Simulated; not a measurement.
# V, r2SCAN: a self-consistent calculation at fixed positions

Program: an electronic-structure code (development build), plane waves with its own PAW datasets. The cell is a known structure type with other elements put in, at an estimated volume. It was generated, and needn't be a real material.

## Input

Lengths are in Å, energies in eV and positions fractional. Keys for the starting density, mixing and convergence are left out.

```yaml
crystal:
  lattice:
    - [-1.584751, 1.584751, 1.584751]
    - [1.584751, -1.584751, 1.584751]
    - [1.584751, 1.584751, -1.584751]
  atoms:
    - { symbol: V, position: [0.0, 0.0, 0.0] }
kpoints:
  mp_grid: { grid: [8, 8, 8], shift: [0.5, 0.5, 0.5] }
magnetization:
  spin_polarized: false
scf:
  occupations: { method: fermi_dirac }
  lower_state_search: "off"
hamiltonian:
  pseudopotentials: { kind: paw }
  xc: r2scan
basis:
  ecutwfc: 500
```

## Result

- Free energy: -2916.8580 eV per cell, -2916.8580 eV per atom (its zero depends on the PAW datasets)
- Energy extrapolated to zero smearing: -2916.8270 eV per cell
- Valence electrons: 13
- k-points at the start of the run: 26
- Spin: not polarised

Electrons near each atom are the smooth valence density's integral over a sphere (radii in Å: V 1.40). The spheres may overlap, only waves up to 11 Å⁻¹ are summed, and the values aren't ionic charges.

| Atom | Electrons |
|---|---|
| V 1 | 12.08 |

Long-wave Fourier components of the smooth valence density, as its integral over the cell times exp(-iG·r), in electrons:

| h k l | d, Å | Re | Im |
|---|---|---|---|
| 0 0 1 | 2.241 | 6.37 | 0.00 |
| 0 1 0 | 2.241 | 6.37 | 0.00 |
| 0 1 -1 | 2.241 | 6.37 | 0.00 |
| 1 0 0 | 2.241 | 6.37 | 0.00 |
| 1 0 -1 | 2.241 | 6.37 | 0.00 |
| 1 -1 0 | 2.241 | 6.37 | 0.00 |
| 1 1 -1 | 1.585 | 4.12 | 0.00 |
| 1 -1 1 | 1.585 | 4.12 | 0.00 |
| 1 -1 -1 | 1.585 | 4.12 | 0.00 |
| 2 -1 -1 | 1.294 | 2.76 | 0.00 |
| 0 1 1 | 1.294 | 2.76 | 0.00 |
| 0 1 -2 | 1.294 | 2.76 | 0.00 |
| 0 2 -1 | 1.294 | 2.76 | 0.00 |
| 1 0 1 | 1.294 | 2.76 | 0.00 |

This state isn't known to be the ground state.
